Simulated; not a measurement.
# SnSe4Cu2Zn, r2SCAN: a self-consistent calculation at fixed positions

Program: an electronic-structure code (development build), plane waves with its own PAW datasets. The cell is strained, with displaced atoms. It was generated, and needn't be a real material.

## Input

Lengths are in Å, energies in eV and positions fractional. Keys for the starting density, mixing and convergence are left out.

```yaml
crystal:
  lattice:
    - [-0.007088, 5.665557, 0.038729]
    - [5.630793, -0.007088, 0.010981]
    - [2.800909, 2.790637, -5.61148]
  atoms:
    - { symbol: Sn, position: [0.506534, 0.488052, 0.003752] }
    - { symbol: Se, position: [0.631789, 0.623092, 0.258575] }
    - { symbol: Se, position: [0.368916, 0.873227, 0.754064] }
    - { symbol: Se, position: [0.104831, 0.108856, 0.277022] }
    - { symbol: Se, position: [0.90626, 0.365771, 0.746844] }
    - { symbol: Cu, position: [0.733038, 0.266626, 0.512666] }
    - { symbol: Cu, position: [0.227916, 0.735699, 0.526778] }
    - { symbol: Zn, position: [0.004874, 0.003138, 0.988166] }
kpoints:
  mp_grid: { grid: [4, 4, 3], shift: [0.5, 0.0, 0.5] }
magnetization:
  spin_polarized: false
scf:
  occupations: { method: fermi_dirac }
  lower_state_search: "off"
hamiltonian:
  pseudopotentials: { kind: paw }
  xc: r2scan
basis:
  ecutwfc: 500
```

## Result

- Free energy: -44542.6984 eV per cell, -5567.8373 eV per atom (its zero depends on the PAW datasets)
- Energy extrapolated to zero smearing: -44542.6962 eV per cell
- Valence electrons: 128
- k-points at the start of the run: 24
- Spin: not polarised

Electrons near each atom are the smooth valence density's integral over a sphere (radii in Å: Sn 1.40, Se 1.40, Cu 1.40, Zn 1.40). The spheres may overlap, only waves up to 11 Å⁻¹ are summed, and the values aren't ionic charges.

| Atom | Electrons |
|---|---|
| Sn 1 | 12.30 |
| Se 2 | 15.20 |
| Se 3 | 15.21 |
| Se 4 | 15.13 |
| Se 5 | 15.29 |
| Cu 6 | 18.59 |
| Cu 7 | 18.66 |
| Zn 8 | 11.44 |

Long-wave Fourier components of the smooth valence density, as its integral over the cell times exp(-iG·r), in electrons:

| h k l | d, Å | Re | Im |
|---|---|---|---|
| 0 0 1 | 5.636 | -15.6 | 4.98 |
| 1 0 0 | 5.090 | 3.47 | -0.55 |
| 0 1 0 | 5.045 | -2.75 | -0.53 |
| 1 0 1 | 5.034 | 2.70 | 2.28 |
| 0 1 1 | 5.029 | 1.66 | 0.97 |
| 1 -1 0 | 3.999 | -12.4 | -2.96 |
| 1 1 1 | 3.989 | -13.0 | -0.26 |
| 1 1 0 | 3.275 | 48.6 | -42.3 |
| 1 -1 -1 | 3.272 | 47.0 | 51.4 |
| 1 -1 1 | 3.251 | 41.7 | -45.8 |
| 1 1 2 | 3.237 | 51.2 | 42.2 |
| 1 0 -1 | 3.151 | -6.46 | -1.36 |
| 0 1 -1 | 3.131 | 2.59 | 0.17 |
| 0 1 2 | 3.120 | 0.17 | 2.90 |

This state isn't known to be the ground state.
